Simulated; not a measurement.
# Rb2Pt2H8, LDA: a self-consistent calculation at fixed positions

Program: an electronic-structure code (development build), plane waves with its own PAW datasets. The cell is a known structure type with other elements put in, then strained and with its atoms displaced. It was generated, and needn't be a real material.

## Input

Lengths are in Å, energies in eV and positions fractional. Keys for the starting density, mixing and convergence are left out.

```yaml
crystal:
  lattice:
    - [0.154563, 5.316956, -0.008956]
    - [5.356342, 0.154563, -0.131184]
    - [2.85787, 2.742752, -3.971857]
  atoms:
    - { symbol: Rb, position: [0.237184, 0.241065, 0.519156] }
    - { symbol: Rb, position: [0.767573, 0.759878, 0.469034] }
    - { symbol: Pt, position: [0.513407, 0.015866, 0.992989] }
    - { symbol: Pt, position: [0.004327, 0.503133, 0.004364] }
    - { symbol: H, position: [0.459176, 0.210122, 0.83086] }
    - { symbol: H, position: [0.792742, 0.298362, 0.172322] }
    - { symbol: H, position: [0.714527, 0.958212, 0.826572] }
    - { symbol: H, position: [0.046185, 0.548348, 0.152443] }
    - { symbol: H, position: [0.546816, 0.05086, 0.149829] }
    - { symbol: H, position: [0.202344, 0.460354, 0.849006] }
    - { symbol: H, position: [0.284238, 0.790293, 0.179574] }
    - { symbol: H, position: [0.948923, 0.700688, 0.846355] }
kpoints:
  mp_grid: { grid: [4, 4, 5], shift: [0.5, 0.0, 0.5] }
magnetization:
  spin_polarized: false
scf:
  occupations: { method: fermi_dirac }
  lower_state_search: "off"
hamiltonian:
  pseudopotentials: { kind: paw }
  xc: lda
basis:
  ecutwfc: 420
```

## Result

- Free energy: -30916.6074 eV per cell, -2576.3839 eV per atom (its zero depends on the PAW datasets)
- Energy extrapolated to zero smearing: -30916.5736 eV per cell
- Valence electrons: 62
- k-points at the start of the run: 40
- Spin: not polarised

Electrons near each atom are the smooth valence density's integral over a sphere (radii in Å: Rb 1.40, Pt 1.40, H 0.66). The spheres may overlap, only waves up to 11 Å⁻¹ are summed, and the values aren't ionic charges.

| Atom | Electrons |
|---|---|
| Rb 1 | 7.63 |
| Rb 2 | 7.64 |
| Pt 3 | 19.04 |
| Pt 4 | 19.17 |
| H 5 | 1.69 |
| H 6 | 1.49 |
| H 7 | 1.40 |
| H 8 | 1.67 |
| H 9 | 1.73 |
| H 10 | 1.72 |
| H 11 | 1.19 |
| H 12 | 1.67 |

Long-wave Fourier components of the smooth valence density, as its integral over the cell times exp(-iG·r), in electrons:

| h k l | d, Å | Re | Im |
|---|---|---|---|
| 0 1 1 | 4.516 | 1.09 | -0.02 |
| 1 0 1 | 4.392 | 0.70 | -0.25 |
| 1 0 0 | 4.386 | 1.26 | 0.84 |
| 0 1 0 | 4.308 | 0.55 | -1.13 |
| 0 0 1 | 3.898 | 18.7 | -0.19 |
| 1 1 1 | 3.881 | -18.3 | 3.06 |
| 1 -1 0 | 3.663 | -18.0 | -0.33 |
| 1 1 2 | 2.804 | -29.1 | -0.34 |
| 1 -1 -1 | 2.715 | -27.8 | -1.77 |
| 1 1 0 | 2.700 | -27.5 | 4.59 |
| 0 2 1 | 2.672 | 26.3 | -1.96 |
| 2 0 1 | 2.655 | 26.0 | -1.91 |
| 1 -1 1 | 2.625 | -26.9 | 1.64 |
| 0 1 2 | 2.385 | -1.64 | 0.35 |

This state isn't known to be the ground state.
